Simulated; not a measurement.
# S4Pr2, PBE0: a self-consistent calculation at fixed positions

Program: an electronic-structure code (development build), plane waves with its own PAW datasets. The cell is a known structure type with other elements put in, at an estimated volume. It was generated, and needn't be a real material.

## Input

Lengths are in Å, energies in eV and positions fractional. Keys for the starting density, mixing and convergence are left out.

```yaml
crystal:
  lattice:
    - [4.00652, 0.0, 0.0]
    - [0.0, 4.00652, 0.0]
    - [0.0, 0.0, 8.078738]
  atoms:
    - { symbol: S, position: [0.0, 0.0, 0.0], spin: 0.0 }
    - { symbol: S, position: [0.5, 0.5, 0.0], spin: 0.0 }
    - { symbol: S, position: [0.5, 0.0, 0.66], spin: 0.0 }
    - { symbol: S, position: [0.0, 0.5, 0.34], spin: 0.0 }
    - { symbol: Pr, position: [0.5, 0.0, 0.24], spin: 2.0 }
    - { symbol: Pr, position: [0.0, 0.5, 0.76], spin: -2.0 }
kpoints:
  mp_grid: { grid: [5, 5, 3], shift: [0, 0, 0] }
magnetization:
  spin_polarized: true
scf:
  occupations: { method: fermi_dirac, width: 0.0712 }
hamiltonian:
  pseudopotentials: { kind: paw }
  xc: pbe0
basis:
  ecutwfc: 420
```

## Result

- Free energy: -17493.8355 eV per cell, -2915.6392 eV per atom (its zero depends on the PAW datasets)
- Energy extrapolated to zero smearing: -17493.8331 eV per cell
- Valence electrons: 50
- k-points at the start of the run: 12
- Spin: collinear
- Total spin moment of the cell: about 0.0 μB

Electrons near each atom are the smooth valence density's integral over a sphere (radii in Å: S 1.32, Pr 1.40). The spheres may overlap, only waves up to 11 Å⁻¹ are summed, and the values aren't ionic charges. The spin moments are the program's own, from other spheres that don't overlap.

| Atom | Electrons | Spin moment, μB |
|---|---|---|
| S 1 | 5.33 | 0.00 |
| S 2 | 5.33 | 0.00 |
| S 3 | 5.34 | 0.02 |
| S 4 | 5.34 | -0.02 |
| Pr 5 | 10.37 | 1.96 |
| Pr 6 | 10.37 | -1.96 |

Long-wave Fourier components of the smooth valence density, as the integral over the cell of the density times exp(-iG·r), in electrons:

| h k l | d, Å | Re | Im |
|---|---|---|---|
| 0 0 1 | 8.079 | 6.28 | 0.00 |
| 0 0 2 | 4.039 | -11.2 | 0.00 |
| 0 1 1 | 3.589 | 0.00 | -7.92 |
| 0 1 -1 | 3.589 | 0.00 | 7.92 |
| 1 0 1 | 3.589 | 0.00 | 7.92 |
| 1 0 -1 | 3.589 | 0.00 | -7.92 |
| 0 1 2 | 2.845 | 0.00 | -5.73 |
| 0 1 -2 | 2.845 | 0.00 | 5.73 |
| 1 0 2 | 2.845 | 0.00 | 5.73 |
| 1 0 -2 | 2.845 | 0.00 | -5.73 |
| 1 1 0 | 2.833 | -10.3 | 0.00 |
| 1 -1 0 | 2.833 | -10.3 | 0.00 |
| 0 0 3 | 2.693 | 6.36 | 0.00 |
| 1 1 1 | 2.673 | 5.83 | 0.00 |

This state isn't known to be the ground state. A hybrid can settle in a wrong state on a partly filled d or f shell, so these values are doubtful.
